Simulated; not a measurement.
# CdAs2N6, r2SCAN: a self-consistent calculation at fixed positions

Program: an electronic-structure code (development build), plane waves with its own PAW datasets. The cell is a known structure type with other elements put in, at an estimated volume. It was generated, and needn't be a real material.

## Input

Lengths are in Å, energies in eV and positions fractional. Keys for the starting density, mixing and convergence are left out.

```yaml
crystal:
  lattice:
    - [4.853821, 0.0, 0.0]
    - [-2.42691, 4.203534, 0.0]
    - [0.0, 0.0, 4.893139]
  atoms:
    - { symbol: Cd, position: [0.0, 0.0, 0.0] }
    - { symbol: As, position: [0.33333, 0.66667, 0.5] }
    - { symbol: As, position: [0.66667, 0.33333, 0.5] }
    - { symbol: "N", position: [0.6243, 0.0, 0.2913] }
    - { symbol: "N", position: [0.0, 0.6243, 0.2913] }
    - { symbol: "N", position: [0.3757, 0.3757, 0.2913] }
    - { symbol: "N", position: [0.0, 0.3757, 0.7087] }
    - { symbol: "N", position: [0.3757, 0.0, 0.7087] }
    - { symbol: "N", position: [0.6243, 0.6243, 0.7087] }
kpoints:
  mp_grid: { grid: [4, 4, 4], shift: [0.0, 0.0, 0.0] }
magnetization:
  spin_polarized: false
scf:
  occupations: { method: cold, width: 0.1937 }
  lower_state_search: "off"
hamiltonian:
  pseudopotentials: { kind: paw }
  xc: r2scan
basis:
  ecutwfc: 500
```

## Result

- Free energy: -20291.0476 eV per cell, -2254.5608 eV per atom (its zero depends on the PAW datasets)
- Energy extrapolated to zero smearing: -20291.0371 eV per cell
- Valence electrons: 80
- k-points at the start of the run: 13
- Spin: not polarised

Electrons near each atom are the smooth valence density's integral over a sphere (radii in Å: Cd 1.40, As 1.40, N 1.02). The spheres may overlap, only waves up to 11 Å⁻¹ are summed, and the values aren't ionic charges.

| Atom | Electrons |
|---|---|
| Cd 1 | 18.74 |
| As 2 | 16.49 |
| As 3 | 16.49 |
| N 4 | 4.91 |
| N 5 | 4.91 |
| N 6 | 4.91 |
| N 7 | 4.91 |
| N 8 | 4.91 |
| N 9 | 4.91 |

Long-wave Fourier components of the smooth valence density, as its integral over the cell times exp(-iG·r), in electrons:

| h k l | d, Å | Re | Im |
|---|---|---|---|
| 0 0 1 | 4.893 | -14.6 | 0.00 |
| 0 1 0 | 4.204 | 0.78 | 0.00 |
| 1 0 0 | 4.204 | 0.78 | 0.00 |
| 1 -1 0 | 4.204 | 0.78 | 0.00 |
| 0 1 1 | 3.188 | 24.9 | 0.00 |
| 0 1 -1 | 3.188 | 24.9 | 0.00 |
| 1 -1 1 | 3.188 | 24.9 | 0.00 |
| 1 -1 -1 | 3.188 | 24.9 | 0.00 |
| 1 0 1 | 3.188 | 24.9 | 0.00 |
| 1 0 -1 | 3.188 | 24.9 | 0.00 |
| 0 0 2 | 2.447 | 14.4 | 0.00 |
| 1 -2 0 | 2.427 | 20.8 | 0.00 |
| 1 1 0 | 2.427 | 20.8 | 0.00 |
| 2 -1 0 | 2.427 | 20.8 | 0.00 |

This state isn't known to be the ground state.
